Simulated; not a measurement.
# Ge2Pr2, r2SCAN: a self-consistent calculation at fixed positions

Program: an electronic-structure code (development build), plane waves with its own PAW datasets. The cell is strained, with displaced atoms. It was generated, and needn't be a real material.

## Input

Lengths are in Å, energies in eV and positions fractional. Keys for the starting density, mixing and convergence are left out.

```yaml
crystal:
  lattice:
    - [4.511092, 0.0885, -0.044304]
    - [2.145781, -5.496907, -0.016187]
    - [0.040244, 0.004368, -4.080078]
  atoms:
    - { symbol: Ge, position: [0.060766, 0.87875, 0.750421] }
    - { symbol: Ge, position: [0.872443, 0.153162, 0.294547] }
    - { symbol: Pr, position: [0.404003, 0.298956, 0.776007] }
    - { symbol: Pr, position: [0.63864, 0.70178, 0.258712] }
kpoints:
  mp_grid: { grid: [4, 3, 5], shift: [0.0, 0.5, 0.0] }
magnetization:
  spin_polarized: false
scf:
  occupations: { method: fermi_dirac }
  lower_state_search: standard
hamiltonian:
  pseudopotentials: { kind: paw }
  xc: r2scan
basis:
  ecutwfc: 500
```

## Result

- Free energy: -22503.3103 eV per cell, -5625.8276 eV per atom (its zero depends on the PAW datasets)
- Energy extrapolated to zero smearing: -22502.9954 eV per cell
- Valence electrons: 54
- k-points at the start of the run: 31
- Spin: not polarised

Electrons near each atom are the smooth valence density's integral over a sphere (radii in Å: Ge 1.40, Pr 1.40). The spheres may overlap, only waves up to 11 Å⁻¹ are summed, and the values aren't ionic charges.

| Atom | Electrons |
|---|---|
| Ge 1 | 13.07 |
| Ge 2 | 13.17 |
| Pr 3 | 10.43 |
| Pr 4 | 10.42 |

Long-wave Fourier components of the smooth valence density, as the integral over the cell of the density times exp(-iG·r), in electrons:

| h k l | d, Å | Re | Im |
|---|---|---|---|
| 0 1 0 | 5.538 | 10.1 | -1.61 |
| 1 0 0 | 4.234 | 6.52 | 5.61 |
| 1 1 0 | 4.119 | 15.1 | 3.33 |
| 0 0 1 | 4.080 | -2.27 | 0.36 |
| 0 1 -1 | 3.287 | 1.56 | -0.76 |
| 0 1 1 | 3.282 | -5.11 | 2.86 |
| 1 0 1 | 2.966 | 15.1 | -1.06 |
| 1 1 1 | 2.924 | -17.2 | 2.63 |
| 1 -1 0 | 2.913 | 11.1 | -0.57 |
| 1 0 -1 | 2.910 | -19.4 | -4.21 |
| 1 1 -1 | 2.874 | 11.5 | 0.38 |
| 1 2 0 | 2.803 | 17.7 | -1.31 |
| 0 2 0 | 2.769 | -11.0 | 0.63 |
| 1 -1 1 | 2.386 | 20.0 | 1.71 |

This state isn't known to be the ground state. Spin polarisation was switched off, and a magnetic state may lie much lower.
